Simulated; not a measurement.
# N4P2Li, a composed functional: a self-consistent calculation at fixed positions

Program: an electronic-structure code (development build), plane waves with its own PAW datasets. The cell is a crystal's, with a point defect. It was generated, and needn't be a real material.

## Input

Lengths are in Å, energies in eV and positions fractional. Keys for the starting density, mixing and convergence are left out.

```yaml
crystal:
  lattice:
    - [-0.006943, 4.336555, -0.005843]
    - [4.490136, -0.006943, 0.053515]
    - [2.199966, 2.169351, -3.464243]
  atoms:
    - { symbol: "N", position: [0.375308, 0.288501, 0.749303] }
    - { symbol: "N", position: [0.713836, 0.122196, 0.237907] }
    - { symbol: "N", position: [0.881673, 0.982544, 0.720622] }
    - { symbol: "N", position: [0.058487, 0.611017, 0.251647] }
    - { symbol: P, position: [0.996403, 0.987905, 0.02204] }
    - { symbol: P, position: [0.753258, 0.245822, 0.499965] }
    - { symbol: Li, position: [0.255583, 0.758088, 0.472777] }
kpoints:
  mp_grid: { grid: [5, 5, 5], shift: [0.0, 0.0, 0.5] }
magnetization:
  spin_polarized: false
scf:
  occupations: { method: fermi_dirac }
  lower_state_search: "off"
hamiltonian:
  pseudopotentials: { kind: paw }
  xc:
    exchange: { pbe: { weight: 1.0, kappa: 0.988, mu: 0.1145 } }
    correlation: pbe
basis:
  ecutwfc: 420
```

## Result

- Free energy: -3184.6023 eV per cell, -454.9432 eV per atom (its zero depends on the PAW datasets)
- Energy extrapolated to zero smearing: -3184.5365 eV per cell
- Valence electrons: 33
- k-points at the start of the run: 63
- Spin: not polarised

Electrons near each atom are the smooth valence density's integral over a sphere (radii in Å: N 1.02, P 1.39, Li 1.40). The spheres may overlap, only waves up to 11 Å⁻¹ are summed, and the values aren't ionic charges.

| Atom | Electrons |
|---|---|
| N 1 | 5.36 |
| N 2 | 5.45 |
| N 3 | 5.41 |
| N 4 | 5.32 |
| P 5 | 8.18 |
| P 6 | 8.72 |
| Li 7 | 3.56 |

Long-wave Fourier components of the smooth valence density, as its integral over the cell times exp(-iG·r), in electrons:

| h k l | d, Å | Re | Im |
|---|---|---|---|
| 0 1 0 | 3.817 | 5.38 | -3.77 |
| 0 1 1 | 3.735 | 5.22 | 2.88 |
| 1 0 1 | 3.687 | 3.81 | -3.39 |
| 1 0 0 | 3.679 | 5.12 | 2.55 |
| 0 0 1 | 3.487 | -2.50 | -0.68 |
| 1 -1 0 | 3.124 | -2.34 | 1.06 |
| 1 1 1 | 3.114 | -1.63 | -0.20 |
| 1 -1 1 | 2.348 | 3.06 | 9.29 |
| 1 1 0 | 2.340 | 3.70 | 9.04 |
| 1 1 2 | 2.306 | 3.81 | -9.39 |
| 1 -1 -1 | 2.306 | 2.13 | -9.50 |
| 0 2 1 | 2.245 | -4.24 | -0.49 |
| 2 0 1 | 2.168 | -4.92 | 0.12 |
| 0 1 -1 | 2.085 | -2.11 | -2.93 |

This state isn't known to be the ground state.
